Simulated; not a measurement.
# Ca7N2Tl3, PBE: a self-consistent calculation at fixed positions

Program: an electronic-structure code (development build), plane waves with its own PAW datasets. The cell is a slab in vacuum. It was generated, and needn't be a real material.

## Input

Lengths are in Å, energies in eV and positions fractional. Keys for the starting density, mixing and convergence are left out.

```yaml
crystal:
  lattice:
    - [4.919619, 0.0, 0.0]
    - [2.408152, 12.18736, 0.0]
    - [0.0, 0.0, 18.70784046]
  atoms:
    - { symbol: Ca, position: [0.967476, 0.002472, 0.56621006] }
    - { symbol: "N", position: [0.080558, 0.794831, 0.56647446] }
    - { symbol: "N", position: [0.871211, 0.196558, 0.57889717] }
    - { symbol: Ca, position: [0.446022, 0.196956, 0.55750157] }
    - { symbol: Ca, position: [0.592958, 0.813923, 0.56755979] }
    - { symbol: Ca, position: [0.222779, 0.598608, 0.57319007] }
    - { symbol: Ca, position: [0.810351, 0.3978, 0.55972045] }
    - { symbol: Tl, position: [0.263882, 0.421442, 0.42110283] }
    - { symbol: Tl, position: [0.676365, 0.579892, 0.44197855] }
    - { symbol: Tl, position: [0.506031, 0.004561, 0.44182134] }
    - { symbol: Ca, position: [0.090918, 0.807457, 0.43774981] }
    - { symbol: Ca, position: [0.891675, 0.207609, 0.43951938] }
kpoints:
  mp_grid: { grid: [4, 2, 1], shift: [0.5, 0.0, 0.0] }
magnetization:
  spin_polarized: false
scf:
  occupations: { method: fermi_dirac }
hamiltonian:
  pseudopotentials: { kind: paw }
  xc: pbe
basis:
  ecutwfc: 420
```

## Result

- Free energy: -47819.7046 eV per cell, -3984.9754 eV per atom (its zero depends on the PAW datasets)
- Energy extrapolated to zero smearing: -47819.5501 eV per cell
- Valence electrons: 119
- k-points at the start of the run: 4
- Spin: not polarised

Electrons near each atom are the smooth valence density's integral over a sphere (radii in Å: Ca 1.40, N 1.02, Tl 1.40). The spheres may overlap, only waves up to 11 Å⁻¹ are summed, and the values aren't ionic charges.

| Atom | Electrons |
|---|---|
| Ca 1 | 8.53 |
| N 2 | 4.66 |
| N 3 | 4.67 |
| Ca 4 | 8.67 |
| Ca 5 | 8.50 |
| Ca 6 | 8.44 |
| Ca 7 | 8.47 |
| Tl 8 | 11.26 |
| Tl 9 | 11.29 |
| Tl 10 | 11.33 |
| Ca 11 | 8.41 |
| Ca 12 | 8.40 |

Long-wave Fourier components of the smooth valence density, as its integral over the cell times exp(-iG·r), in electrons:

| h k l | d, Å | Re | Im |
|---|---|---|---|
| 0 0 1 | 18.708 | -107 | 1.16 |
| 0 1 0 | 12.187 | 0.48 | -1.07 |
| 0 1 1 | 10.212 | -2.14 | 4.93 |
| 0 1 -1 | 10.212 | 0.23 | -3.15 |
| 0 0 2 | 9.354 | 75.5 | -2.06 |
| 0 1 2 | 7.420 | 3.75 | -7.16 |
| 0 1 -2 | 7.420 | 0.35 | 6.22 |
| 0 0 3 | 6.236 | -34.4 | 2.51 |
| 0 2 0 | 6.094 | 2.84 | 0.75 |
| 0 2 1 | 5.794 | -0.66 | -7.24 |
| 0 2 -1 | 5.794 | -4.23 | 6.40 |
| 0 1 3 | 5.551 | -4.26 | 7.19 |
| 0 1 -3 | 5.551 | -1.80 | -7.09 |
| 0 2 2 | 5.106 | -0.99 | 11.3 |

This state isn't known to be the ground state.
